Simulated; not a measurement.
# Ni4Sb4S4, PBE: a self-consistent calculation at fixed positions

Program: an electronic-structure code (development build), plane waves with its own PAW datasets. The cell is strained, with displaced atoms. It was generated, and needn't be a real material.

## Input

Lengths are in Å, energies in eV and positions fractional. Keys for the starting density, mixing and convergence are left out.

```yaml
crystal:
  lattice:
    - [6.105421, 0.028269, 0.067296]
    - [0.028269, 6.078639, 0.042875]
    - [0.067296, 0.042875, 5.962193]
  atoms:
    - { symbol: Ni, position: [0.961787, 0.995612, 0.967413], spin: 2.0 }
    - { symbol: Ni, position: [0.544678, 0.031489, 0.479364], spin: 2.0 }
    - { symbol: Ni, position: [0.482943, 0.525398, 0.023285], spin: 2.0 }
    - { symbol: Ni, position: [0.028265, 0.469641, 0.505285], spin: 2.0 }
    - { symbol: Sb, position: [0.364883, 0.119663, 0.875101] }
    - { symbol: Sb, position: [0.132923, 0.873427, 0.366971] }
    - { symbol: Sb, position: [0.881334, 0.382952, 0.149816] }
    - { symbol: Sb, position: [0.618629, 0.634927, 0.641025] }
    - { symbol: S, position: [0.403571, 0.418326, 0.382085] }
    - { symbol: S, position: [0.120644, 0.614455, 0.887366] }
    - { symbol: S, position: [0.894434, 0.120233, 0.604117] }
    - { symbol: S, position: [0.589354, 0.895397, 0.102514] }
kpoints:
  mp_grid: { grid: [3, 3, 3], shift: [0.5, 0.5, 0.0] }
magnetization:
  spin_polarized: true
scf:
  occupations: { method: fermi_dirac }
hamiltonian:
  pseudopotentials: { kind: paw }
  xc: pbe
basis:
  ecutwfc: 420
```

## Result

- Free energy: -52908.0450 eV per cell, -4409.0038 eV per atom (its zero depends on the PAW datasets)
- Energy extrapolated to zero smearing: -52907.9512 eV per cell
- Valence electrons: 156
- k-points at the start of the run: 14
- Spin: collinear, with every site's spin moment under 0.01 μB

Electrons near each atom are the smooth valence density's integral over a sphere (radii in Å: Ni 1.38, Sb 1.40, S 1.32). The spheres may overlap, only waves up to 11 Å⁻¹ are summed, and the values aren't ionic charges.

| Atom | Electrons |
|---|---|
| Ni 1 | 17.65 |
| Ni 2 | 17.61 |
| Ni 3 | 17.81 |
| Ni 4 | 17.77 |
| Sb 5 | 13.15 |
| Sb 6 | 13.04 |
| Sb 7 | 13.12 |
| Sb 8 | 13.11 |
| S 9 | 5.41 |
| S 10 | 5.30 |
| S 11 | 5.41 |
| S 12 | 5.44 |

Long-wave Fourier components of the smooth valence density, as its integral over the cell times exp(-iG·r), in electrons:

| h k l | d, Å | Re | Im |
|---|---|---|---|
| 1 0 0 | 6.104 | -0.61 | 1.60 |
| 0 1 0 | 6.078 | 0.02 | -1.48 |
| 0 0 1 | 5.961 | -0.31 | -1.58 |
| 1 1 0 | 4.327 | 1.32 | -6.86 |
| 1 0 1 | 4.313 | -2.05 | -9.00 |
| 1 -1 0 | 4.288 | -0.98 | 1.11 |
| 0 1 1 | 4.286 | -0.16 | -0.02 |
| 0 1 -1 | 4.226 | 2.12 | -8.22 |
| 1 0 -1 | 4.218 | -1.48 | 7.09 |
| 1 1 1 | 3.545 | 35.1 | -12.3 |
| 1 -1 1 | 3.490 | 36.9 | 14.3 |
| 1 -1 -1 | 3.471 | 39.4 | -16.1 |
| 1 1 -1 | 3.459 | 35.2 | 5.93 |
| 2 0 0 | 3.052 | 52.4 | -2.86 |

This state isn't known to be the ground state.
